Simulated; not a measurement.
# LaSi2Pt2, r2SCAN: a self-consistent calculation at fixed positions

Program: an electronic-structure code (development build), plane waves with its own PAW datasets. The cell is a known structure type with other elements put in, at an estimated volume. It was generated, and needn't be a real material.

## Input

Lengths are in Å, energies in eV and positions fractional. Keys for the starting density, mixing and convergence are left out.

```yaml
crystal:
  lattice:
    - [0.0, 4.256975, 0.0]
    - [4.256975, 0.0, 0.0]
    - [2.128487, 2.128487, -5.045627]
  atoms:
    - { symbol: La, position: [0.0, 0.0, 0.0] }
    - { symbol: Si, position: [0.375, 0.375, 0.25] }
    - { symbol: Si, position: [0.625, 0.625, 0.75] }
    - { symbol: Pt, position: [0.75, 0.25, 0.5] }
    - { symbol: Pt, position: [0.25, 0.75, 0.5] }
kpoints:
  mp_grid: { grid: [5, 5, 4], shift: [0.5, 0.5, 0.0] }
magnetization:
  spin_polarized: false
scf:
  occupations: { method: fermi_dirac }
  lower_state_search: "off"
hamiltonian:
  pseudopotentials: { kind: paw }
  xc: r2scan
basis:
  ecutwfc: 500
```

## Result

- Free energy: -32621.8656 eV per cell, -6524.3731 eV per atom (its zero depends on the PAW datasets)
- Energy extrapolated to zero smearing: -32621.8092 eV per cell
- Valence electrons: 55
- k-points at the start of the run: 33
- Spin: not polarised

Electrons near each atom are the smooth valence density's integral over a sphere (radii in Å: La 1.40, Si 1.40, Pt 1.40). The spheres may overlap, only waves up to 11 Å⁻¹ are summed, and the values aren't ionic charges.

| Atom | Electrons |
|---|---|
| La 1 | 8.21 |
| Si 2 | 3.70 |
| Si 3 | 3.70 |
| Pt 4 | 17.23 |
| Pt 5 | 17.23 |

Long-wave Fourier components of the smooth valence density, as its integral over the cell times exp(-iG·r), in electrons:

| h k l | d, Å | Re | Im |
|---|---|---|---|
| 0 0 1 | 5.046 | -22.4 | 0.00 |
| 0 1 1 | 3.922 | 3.12 | 0.00 |
| 1 0 1 | 3.922 | 3.12 | 0.00 |
| 0 1 0 | 3.922 | 3.12 | 0.00 |
| 1 0 0 | 3.922 | 3.12 | 0.00 |
| 1 1 1 | 3.010 | -15.8 | 0.00 |
| 1 -1 0 | 3.010 | -15.8 | 0.00 |
| 1 0 2 | 2.639 | 4.01 | 0.00 |
| 0 1 2 | 2.639 | 4.01 | 0.00 |
| 0 1 -1 | 2.639 | 4.01 | 0.00 |
| 1 0 -1 | 2.639 | 4.01 | 0.00 |
| 1 1 2 | 2.585 | 21.5 | 0.00 |
| 1 1 0 | 2.585 | 21.5 | 0.00 |
| 1 -1 1 | 2.585 | 21.5 | 0.00 |

This state isn't known to be the ground state.
